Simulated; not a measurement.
# Ca3V2O8, a composed functional: a self-consistent calculation at fixed positions

Program: an electronic-structure code (development build), plane waves with its own PAW datasets. The cell is a slab in vacuum. It was generated, and needn't be a real material.

## Input

Lengths are in Å, energies in eV and positions fractional. Keys for the starting density, mixing and convergence are left out.

```yaml
crystal:
  lattice:
    - [7.076204, 0.0, 0.0]
    - [2.048857, 4.959855, 0.0]
    - [0.0, 0.0, 21.38922437]
  atoms:
    - { symbol: Ca, position: [0.863025, 0.750432, 0.53705459] }
    - { symbol: Ca, position: [0.452531, 0.422714, 0.58123718] }
    - { symbol: Ca, position: [0.307649, 0.01562, 0.48691263] }
    - { symbol: V, position: [0.214437, 0.554657, 0.39739637] }
    - { symbol: V, position: [0.722425, 0.306505, 0.45271454] }
    - { symbol: O, position: [0.221013, 0.542426, 0.488368] }
    - { symbol: O, position: [0.543532, 0.848179, 0.58765503] }
    - { symbol: O, position: [0.794745, 0.256587, 0.60260364] }
    - { symbol: O, position: [0.987586, 0.165598, 0.46813468] }
    - { symbol: O, position: [0.624575, 0.636252, 0.48323258] }
    - { symbol: O, position: [0.136244, 0.375449, 0.59599407] }
    - { symbol: O, position: [0.133059, 0.811469, 0.59279453] }
    - { symbol: O, position: [0.638428, 0.074397, 0.47795602] }
kpoints:
  mp_grid: { grid: [3, 4, 1], shift: [0.5, 0.5, 0.0] }
magnetization:
  spin_polarized: false
scf:
  occupations: { method: fermi_dirac }
  lower_state_search: "off"
hamiltonian:
  pseudopotentials: { kind: paw }
  xc: { exchange: rpbe, correlation: pbe }
efield:
  axis: 3
  dipole_correction: true
basis:
  ecutwfc: 420
```

## Result

- Free energy: -15843.8223 eV per cell, -1218.7556 eV per atom (its zero depends on the PAW datasets)
- Energy extrapolated to zero smearing: -15843.4931 eV per cell
- Valence electrons: 104
- k-points at the start of the run: 6
- Spin: not polarised

Electrons near each atom are the smooth valence density's integral over a sphere (radii in Å: Ca 1.40, V 1.40, O 0.95). The spheres may overlap, only waves up to 11 Å⁻¹ are summed, and the values aren't ionic charges.

| Atom | Electrons |
|---|---|
| Ca 1 | 8.53 |
| Ca 2 | 8.45 |
| Ca 3 | 8.50 |
| V 4 | 11.78 |
| V 5 | 13.84 |
| O 6 | 5.53 |
| O 7 | 5.38 |
| O 8 | 5.27 |
| O 9 | 5.66 |
| O 10 | 5.67 |
| O 11 | 5.28 |
| O 12 | 5.28 |
| O 13 | 5.76 |

Long-wave Fourier components of the smooth valence density, as its integral over the cell times exp(-iG·r), in electrons:

| h k l | d, Å | Re | Im |
|---|---|---|---|
| 0 0 1 | 21.389 | -93.9 | 5.30 |
| 0 0 2 | 10.695 | 67.6 | -7.82 |
| 0 0 3 | 7.130 | -34.8 | 5.76 |
| 1 0 0 | 6.540 | -2.32 | -2.08 |
| 1 0 1 | 6.254 | -0.22 | -0.99 |
| 1 0 -1 | 6.254 | 5.59 | 1.25 |
| 1 0 2 | 5.580 | 0.16 | 6.47 |
| 1 0 -2 | 5.580 | -7.14 | 2.89 |
| 0 0 4 | 5.347 | 6.55 | 0.96 |
| 1 1 0 | 4.970 | 10.4 | 9.84 |
| 0 1 0 | 4.960 | -12.7 | -4.41 |
| 1 1 1 | 4.841 | -6.11 | -9.68 |
| 1 1 -1 | 4.841 | -11.5 | -5.48 |
| 0 1 1 | 4.832 | 8.53 | 7.17 |

This state isn't known to be the ground state.
